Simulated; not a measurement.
# CaBeMo3, PBE: a self-consistent calculation at fixed positions

Program: an electronic-structure code (development build), plane waves with its own PAW datasets. The cell is a known structure type with other elements put in, at an estimated volume. It was generated, and needn't be a real material.

## Input

Lengths are in Å, energies in eV and positions fractional. Keys for the starting density, mixing and convergence are left out.

```yaml
crystal:
  lattice:
    - [3.886747, 0.0, 0.0]
    - [0.0, 3.886747, 0.0]
    - [0.0, 0.0, 3.886747]
  atoms:
    - { symbol: Ca, position: [0.5, 0.5, 0.5] }
    - { symbol: Be, position: [0.0, 0.0, 0.0] }
    - { symbol: Mo, position: [0.0, 0.0, 0.5] }
    - { symbol: Mo, position: [0.5, 0.0, 0.0] }
    - { symbol: Mo, position: [0.0, 0.5, 0.0] }
kpoints:
  mp_grid: { grid: [5, 5, 5], shift: [0.0, 0.0, 0.0] }
magnetization:
  spin_polarized: false
scf:
  occupations: { method: tetrahedron }
  lower_state_search: "off"
hamiltonian:
  pseudopotentials: { kind: paw }
  xc: pbe
basis:
  ecutwfc: 420
```

## Result

- Free energy: -16766.2443 eV per cell, -3353.2489 eV per atom (its zero depends on the PAW datasets)
- Valence electrons: 54
- k-points at the start of the run: 10
- Spin: not polarised

Electrons near each atom are the smooth valence density's integral over a sphere (radii in Å: Ca 1.40, Be 1.31, Mo 1.40). The spheres may overlap, only waves up to 11 Å⁻¹ are summed, and the values aren't ionic charges.

| Atom | Electrons |
|---|---|
| Ca 1 | 9.48 |
| Be 2 | 6.18 |
| Mo 3 | 13.55 |
| Mo 4 | 13.55 |
| Mo 5 | 13.55 |

Long-wave Fourier components of the smooth valence density, as its integral over the cell times exp(-iG·r), in electrons:

| h k l | d, Å | Re | Im |
|---|---|---|---|
| 0 0 1 | 3.887 | 3.97 | 0.00 |
| 0 1 0 | 3.887 | 3.97 | 0.00 |
| 1 0 0 | 3.887 | 3.97 | 0.00 |
| 0 1 1 | 2.748 | -1.09 | 0.00 |
| 0 1 -1 | 2.748 | -1.09 | 0.00 |
| 1 0 1 | 2.748 | -1.09 | 0.00 |
| 1 0 -1 | 2.748 | -1.09 | 0.00 |
| 1 1 0 | 2.748 | -1.09 | 0.00 |
| 1 -1 0 | 2.748 | -1.09 | 0.00 |
| 1 1 1 | 2.244 | -19.9 | 0.00 |
| 1 1 -1 | 2.244 | -19.9 | 0.00 |
| 1 -1 1 | 2.244 | -19.9 | 0.00 |
| 1 -1 -1 | 2.244 | -19.9 | 0.00 |
| 0 0 2 | 1.943 | 15.9 | 0.00 |

This state isn't known to be the ground state.
